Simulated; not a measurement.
# Ag2Al2O3, r2SCAN: a self-consistent calculation at fixed positions

Program: an electronic-structure code (development build), plane waves with its own PAW datasets. The cell is a crystal's, with a point defect. It was generated, and needn't be a real material.

## Input

Lengths are in Å, energies in eV and positions fractional. Keys for the starting density, mixing and convergence are left out.

```yaml
crystal:
  lattice:
    - [1.490865, 2.588313, 0.016924]
    - [-1.478202, 2.581001, 0.006298]
    - [0.041984, 0.052976, 11.786491]
  atoms:
    - { symbol: Ag, position: [0.354023, 0.361372, 0.249326] }
    - { symbol: Ag, position: [0.694949, 0.709936, 0.743796] }
    - { symbol: Al, position: [0.991831, 0.978272, 0.99636] }
    - { symbol: Al, position: [0.035502, 0.030606, 0.502398] }
    - { symbol: O, position: [0.371778, 0.346362, 0.070163] }
    - { symbol: O, position: [0.661923, 0.665612, 0.588221] }
    - { symbol: O, position: [0.238952, 0.412012, 0.426604] }
kpoints:
  mp_grid: { grid: [7, 7, 2], shift: [0.0, 0.0, 0.0] }
magnetization:
  spin_polarized: false
scf:
  occupations: { method: fermi_dirac }
  lower_state_search: "off"
hamiltonian:
  pseudopotentials: { kind: paw }
  xc: r2scan
total_charge: 1
basis:
  ecutwfc: 500
```

## Result

- Free energy: -18007.9959 eV per cell, -2572.5708 eV per atom (its zero depends on the PAW datasets)
- Energy extrapolated to zero smearing: -18007.9634 eV per cell
- Valence electrons: 61
- k-points at the start of the run: 50
- Spin: not polarised

Electrons near each atom are the smooth valence density's integral over a sphere (radii in Å: Ag 1.40, Al 1.40, O 0.95). The spheres may overlap, only waves up to 11 Å⁻¹ are summed, and the values aren't ionic charges.

| Atom | Electrons |
|---|---|
| Ag 1 | 18.02 |
| Ag 2 | 18.21 |
| Al 3 | 2.64 |
| Al 4 | 3.52 |
| O 5 | 5.79 |
| O 6 | 5.86 |
| O 7 | 5.82 |

Long-wave Fourier components of the smooth valence density, as its integral over the cell times exp(-iG·r), in electrons:

| h k l | d, Å | Re | Im |
|---|---|---|---|
| 0 0 1 | 11.786 | -5.68 | -1.94 |
| 0 0 2 | 5.893 | -20.5 | -6.22 |
| 0 0 3 | 3.929 | 2.16 | -4.61 |
| 0 0 4 | 2.946 | 20.9 | -1.51 |
| 1 1 0 | 2.585 | -16.4 | 8.27 |
| 1 0 0 | 2.580 | -14.9 | -1.95 |
| 0 1 0 | 2.569 | -17.4 | 0.28 |
| 1 1 1 | 2.529 | 25.0 | -2.22 |
| 1 0 1 | 2.526 | -24.5 | 0.62 |
| 1 1 -1 | 2.520 | -18.4 | 10.2 |
| 1 0 -1 | 2.515 | 22.7 | -5.13 |
| 0 1 -1 | 2.511 | 25.6 | -10.1 |
| 0 1 1 | 2.509 | -20.1 | 1.33 |
| 1 1 2 | 2.375 | 5.27 | -0.55 |

This state isn't known to be the ground state.
